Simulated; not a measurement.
# Br8Sr2, HSE06: a self-consistent calculation at fixed positions

Program: an electronic-structure code (development build), plane waves with its own PAW datasets. The cell is a known structure type with other elements put in, then strained and with its atoms displaced. It was generated, and needn't be a real material.

## Input

Lengths are in Å, energies in eV and positions fractional. Keys for the starting density, mixing and convergence are left out.

```yaml
crystal:
  lattice:
    - [3.986431, 6.435932, 0.134833]
    - [-3.593237, 6.208921, -0.177411]
    - [0.267199, -0.021036, 7.000093]
  atoms:
    - { symbol: Br, position: [0.003188, 0.979497, 0.985921] }
    - { symbol: Br, position: [0.006181, 0.006642, 0.498019] }
    - { symbol: Br, position: [0.157395, 0.10573, 0.205828] }
    - { symbol: Br, position: [0.86904, 0.254689, 0.730058] }
    - { symbol: Br, position: [0.68636, 0.170944, 0.280948] }
    - { symbol: Br, position: [0.870025, 0.812149, 0.722339] }
    - { symbol: Br, position: [0.192556, 0.618612, 0.216249] }
    - { symbol: Br, position: [0.297476, 0.830637, 0.758215] }
    - { symbol: Sr, position: [0.338745, 0.318736, 0.73661] }
    - { symbol: Sr, position: [0.699452, 0.609457, 0.266424] }
kpoints:
  mp_grid: { grid: [2, 2, 2], shift: [0, 0, 0] }
magnetization:
  spin_polarized: false
scf:
  occupations: { method: fermi_dirac, width: 0.1162 }
hamiltonian:
  pseudopotentials: { kind: paw }
  xc: hse06
basis:
  ecutwfc: 420
```

## Result

The hybrid ran on the mesh above. Its free energy and density were then corrected to a 3×3×3 mesh, by adding the change that a PBE run showed between the two meshes.

- Free energy: -29373.1294 eV per cell, -2937.3129 eV per atom (its zero depends on the PAW datasets)
- Valence electrons: 76
- k-points at the start of the run: 8
- Spin: not polarised

Electrons near each atom are the smooth valence density's integral over a sphere (radii in Å: Br 1.40, Sr 1.40). The spheres may overlap, only waves up to 11 Å⁻¹ are summed, and the values aren't ionic charges.

| Atom | Electrons |
|---|---|
| Br 1 | 6.34 |
| Br 2 | 6.43 |
| Br 3 | 6.18 |
| Br 4 | 6.32 |
| Br 5 | 6.15 |
| Br 6 | 6.14 |
| Br 7 | 6.07 |
| Br 8 | 6.22 |
| Sr 9 | 7.80 |
| Sr 10 | 7.82 |

Long-wave Fourier components of the smooth valence density, as its integral over the cell times exp(-iG·r), in electrons:

| h k l | d, Å | Re | Im |
|---|---|---|---|
| 0 0 1 | 6.983 | -1.29 | 0.66 |
| 1 0 0 | 6.664 | 14.1 | -1.66 |
| 1 1 0 | 6.314 | 15.4 | 0.81 |
| 0 1 0 | 6.312 | 9.91 | -1.54 |
| 1 0 1 | 4.985 | 6.62 | -2.91 |
| 0 1 -1 | 4.859 | -1.48 | -2.80 |
| 1 1 -1 | 4.707 | 5.42 | 0.12 |
| 1 0 -1 | 4.672 | -4.52 | -6.05 |
| 1 1 1 | 4.660 | -5.04 | -1.07 |
| 0 1 1 | 4.524 | 2.26 | 5.89 |
| 2 1 0 | 3.776 | 12.0 | -1.49 |
| 1 -1 0 | 3.776 | 10.9 | -2.95 |
| 1 2 0 | 3.584 | 12.2 | -3.11 |
| 0 0 2 | 3.491 | -23.7 | -2.96 |

This state isn't known to be the ground state.
